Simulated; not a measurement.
# La4O4Se3, r2SCAN with spin-orbit coupling: a self-consistent calculation at fixed positions

Program: an electronic-structure code (development build), plane waves with its own PAW datasets. The cell is strained, with displaced atoms. It was generated, and needn't be a real material.

## Input

Lengths are in Å, energies in eV and positions fractional. Keys for the starting density, mixing and convergence are left out.

```yaml
crystal:
  lattice:
    - [-0.027268, -0.062606, 4.060519]
    - [0.121106, -8.42957, 0.131134]
    - [6.676444, -0.124579, 1.98627]
  atoms:
    - { symbol: La, position: [0.993973, 0.482622, 0.055025] }
    - { symbol: O, position: [0.354732, 0.485233, 0.265007] }
    - { symbol: Se, position: [0.665098, 0.992996, 0.619163] }
    - { symbol: Se, position: [0.671944, 0.652856, 0.692299] }
    - { symbol: Se, position: [0.624308, 0.356775, 0.69692] }
    - { symbol: La, position: [0.317412, 0.76484, 0.372419] }
    - { symbol: La, position: [0.298834, 0.240877, 0.381324] }
    - { symbol: La, position: [0.059471, 0.995055, 0.99634] }
    - { symbol: O, position: [0.932999, 0.75874, 0.187907] }
    - { symbol: O, position: [0.920565, 0.230176, 0.195034] }
    - { symbol: O, position: [0.398336, 0.009771, 0.172591] }
kpoints:
  mp_grid: { grid: [5, 2, 3], shift: [0.5, 0.0, 0.0] }
magnetization:
  noncollinear: true
  spin_orbit: true
scf:
  occupations: { method: fermi_dirac }
hamiltonian:
  pseudopotentials: { kind: paw_fr }
  xc: r2scan
basis:
  ecutwfc: 500
```

## Result

- Free energy: -43723.9674 eV per cell, -3974.9061 eV per atom (its zero depends on the PAW datasets)
- Energy extrapolated to zero smearing: -43723.9672 eV per cell
- Valence electrons: 116
- k-points at the start of the run: 16
- Spin: spinor wavefunctions, with every site's spin moment under 0.01 μB

Electrons near each atom are the smooth valence density's integral over a sphere (radii in Å: La 1.40, O 0.95, Se 1.40). The spheres may overlap, only waves up to 11 Å⁻¹ are summed, and the values aren't ionic charges.

| Atom | Electrons |
|---|---|
| La 1 | 8.21 |
| O 2 | 5.75 |
| Se 3 | 15.13 |
| Se 4 | 15.05 |
| Se 5 | 15.08 |
| La 6 | 8.25 |
| La 7 | 8.36 |
| La 8 | 8.36 |
| O 9 | 5.73 |
| O 10 | 5.76 |
| O 11 | 5.78 |

Long-wave Fourier components of the smooth valence density, as the integral over the cell of the density times exp(-iG·r), in electrons:

| h k l | d, Å | Re | Im |
|---|---|---|---|
| 0 1 0 | 8.424 | -0.32 | -0.43 |
| 0 0 1 | 6.688 | -10.2 | 1.25 |
| 0 1 1 | 5.312 | -3.08 | -5.63 |
| 0 1 -1 | 5.166 | 0.28 | 3.61 |
| 0 2 0 | 4.212 | 5.61 | 3.40 |
| 1 0 0 | 3.899 | -12.3 | 15.6 |
| 1 0 1 | 3.869 | -10.9 | -27.5 |
| 0 2 1 | 3.611 | 8.50 | 7.31 |
| 1 1 0 | 3.568 | -1.28 | -0.76 |
| 1 1 1 | 3.568 | 4.49 | -3.32 |
| 0 2 -1 | 3.519 | 9.75 | -7.19 |
| 1 -1 0 | 3.510 | 4.46 | -3.84 |
| 1 -1 1 | 3.466 | 4.73 | 0.73 |
| 0 0 2 | 3.344 | -23.1 | -29.5 |

This state isn't known to be the ground state.
